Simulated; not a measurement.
# Nd4Se8Cu4, r2SCAN: a self-consistent calculation at fixed positions

Program: an electronic-structure code (development build), plane waves with its own PAW datasets. The cell is a known structure type with other elements put in, then strained and with its atoms displaced. It was generated, and needn't be a real material.

## Input

Lengths are in Å, energies in eV and positions fractional. Keys for the starting density, mixing and convergence are left out.

```yaml
crystal:
  lattice:
    - [6.724628, -0.01556, 0.015779]
    - [-0.017125, 7.530816, -0.068604]
    - [-1.029148, -0.062135, 7.013973]
  atoms:
    - { symbol: Nd, position: [0.803441, 0.025552, 0.197302] }
    - { symbol: Nd, position: [0.169825, 0.565408, 0.306049] }
    - { symbol: Nd, position: [0.184585, 0.955363, 0.805574] }
    - { symbol: Nd, position: [0.794727, 0.474154, 0.710119] }
    - { symbol: Se, position: [0.403472, 0.608165, 0.725246] }
    - { symbol: Se, position: [0.573638, 0.107128, 0.768792] }
    - { symbol: Se, position: [0.602959, 0.380237, 0.276531] }
    - { symbol: Se, position: [0.409233, 0.877425, 0.220676] }
    - { symbol: Cu, position: [0.428739, 0.156503, 0.436745] }
    - { symbol: Cu, position: [0.575723, 0.644038, 0.045385] }
    - { symbol: Cu, position: [0.598575, 0.846571, 0.542155] }
    - { symbol: Cu, position: [0.390357, 0.342708, 0.915681] }
    - { symbol: Se, position: [0.077801, 0.245138, 0.510416] }
    - { symbol: Se, position: [0.935864, 0.714392, 0.995816] }
    - { symbol: Se, position: [0.923051, 0.774077, 0.513029] }
    - { symbol: Se, position: [0.089073, 0.261745, 0.992623] }
kpoints:
  mp_grid: { grid: [3, 3, 3], shift: [0.5, 0.5, 0.0] }
magnetization:
  spin_polarized: false
scf:
  occupations: { method: fermi_dirac }
  lower_state_search: standard
hamiltonian:
  pseudopotentials: { kind: paw }
  xc: r2scan
basis:
  ecutwfc: 500
```

## Result

- Free energy: -99741.4388 eV per cell, -6233.8399 eV per atom (its zero depends on the PAW datasets)
- Energy extrapolated to zero smearing: -99740.7056 eV per cell
- Valence electrons: 260
- k-points at the start of the run: 14
- Spin: not polarised

Electrons near each atom are the smooth valence density's integral over a sphere (radii in Å: Nd 1.40, Se 1.40, Cu 1.40). The spheres may overlap, only waves up to 11 Å⁻¹ are summed, and the values aren't ionic charges.

| Atom | Electrons |
|---|---|
| Nd 1 | 11.44 |
| Nd 2 | 11.51 |
| Nd 3 | 11.53 |
| Nd 4 | 11.53 |
| Se 5 | 15.21 |
| Se 6 | 15.20 |
| Se 7 | 15.10 |
| Se 8 | 15.24 |
| Cu 9 | 18.53 |
| Cu 10 | 18.55 |
| Cu 11 | 18.62 |
| Cu 12 | 18.67 |
| Se 13 | 15.15 |
| Se 14 | 15.31 |
| Se 15 | 15.33 |
| Se 16 | 15.26 |

Long-wave Fourier components of the smooth valence density, as its integral over the cell times exp(-iG·r), in electrons:

| h k l | d, Å | Re | Im |
|---|---|---|---|
| 0 1 0 | 7.530 | -2.09 | 2.88 |
| 0 0 1 | 7.016 | -0.53 | 5.50 |
| 1 0 0 | 6.656 | -40.3 | -2.24 |
| 1 0 -1 | 5.215 | -3.14 | -6.94 |
| 0 1 -1 | 5.180 | -27.4 | 4.27 |
| 0 1 1 | 5.087 | -20.9 | -3.33 |
| 1 -1 0 | 5.005 | 23.6 | -1.83 |
| 1 1 0 | 4.969 | -28.6 | 4.47 |
| 1 0 1 | 4.517 | 6.48 | -6.33 |
| 1 1 -1 | 4.303 | 21.1 | -3.04 |
| 1 -1 -1 | 4.271 | 19.5 | -10.4 |
| 1 -1 1 | 3.902 | 26.0 | 9.35 |
| 1 1 1 | 3.845 | 22.1 | -8.74 |
| 0 2 0 | 3.765 | -34.7 | -2.37 |

This state isn't known to be the ground state.
